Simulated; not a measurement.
# Ge2F4Ga4, a composed functional: a self-consistent calculation at fixed positions

Program: an electronic-structure code (development build), plane waves with its own PAW datasets. The cell is a known structure type with other elements put in, at an estimated volume. It was generated, and needn't be a real material.

## Input

Lengths are in Å, energies in eV and positions fractional. Keys for the starting density, mixing and convergence are left out.

```yaml
crystal:
  lattice:
    - [4.568105, 3.968591, 0.0]
    - [4.568105, -3.968591, 0.0]
    - [0.685403, 0.0, -4.93946]
  atoms:
    - { symbol: Ge, position: [0.392, 0.392, 0.697] }
    - { symbol: Ge, position: [0.608, 0.608, 0.303] }
    - { symbol: F, position: [0.854, 0.496, 0.801] }
    - { symbol: F, position: [0.504, 0.146, 0.199] }
    - { symbol: F, position: [0.146, 0.504, 0.199] }
    - { symbol: F, position: [0.496, 0.854, 0.801] }
    - { symbol: Ga, position: [0.2964, 0.7036, 0.5] }
    - { symbol: Ga, position: [0.7036, 0.2964, 0.5] }
    - { symbol: Ga, position: [0.2167, 0.2167, 0.9857] }
    - { symbol: Ga, position: [0.7833, 0.7833, 0.0143] }
kpoints:
  mp_grid: { grid: [3, 3, 4], shift: [0.5, 0.5, 0.0] }
magnetization:
  spin_polarized: false
scf:
  occupations: { method: gaussian, width: 0.0341 }
  lower_state_search: "off"
hamiltonian:
  pseudopotentials: { kind: paw }
  xc: { exchange: r2scan, correlation: pbesol }
total_charge: 1
basis:
  ecutwfc: 500
```

## Result

- Free energy: -27037.6702 eV per cell, -2703.7670 eV per atom (its zero depends on the PAW datasets)
- Energy extrapolated to zero smearing: -27037.6684 eV per cell
- Valence electrons: 107
- k-points at the start of the run: 14
- Spin: not polarised

Electrons near each atom are the smooth valence density's integral over a sphere (radii in Å: Ge 1.40, F 0.96, Ga 1.40). The spheres may overlap, only waves up to 11 Å⁻¹ are summed, and the values aren't ionic charges.

| Atom | Electrons |
|---|---|
| Ge 1 | 13.81 |
| Ge 2 | 13.81 |
| F 3 | 6.68 |
| F 4 | 6.68 |
| F 5 | 6.68 |
| F 6 | 6.68 |
| Ga 7 | 12.43 |
| Ga 8 | 12.43 |
| Ga 9 | 12.07 |
| Ga 10 | 12.07 |

Long-wave Fourier components of the smooth valence density, as its integral over the cell times exp(-iG·r), in electrons:

| h k l | d, Å | Re | Im |
|---|---|---|---|
| 0 1 0 | 5.967 | -26.5 | 0.00 |
| 1 0 0 | 5.967 | -26.5 | 0.00 |
| 0 0 1 | 4.939 | 0.12 | 0.00 |
| 1 1 0 | 4.525 | -8.09 | 0.00 |
| 0 1 1 | 3.987 | 20.4 | 0.00 |
| 1 0 1 | 3.987 | 20.4 | 0.00 |
| 1 -1 0 | 3.969 | 9.66 | 0.00 |
| 0 1 -1 | 3.646 | 7.95 | 0.00 |
| 1 0 -1 | 3.646 | 7.95 | 0.00 |
| 1 1 1 | 3.591 | -44.1 | 0.00 |
| 1 1 -1 | 3.129 | -40.2 | 0.00 |
| 1 -1 1 | 3.094 | 22.5 | 0.00 |
| 1 -1 -1 | 3.094 | 22.5 | 0.00 |
| 0 2 0 | 2.984 | -19.2 | 0.00 |

This state isn't known to be the ground state.
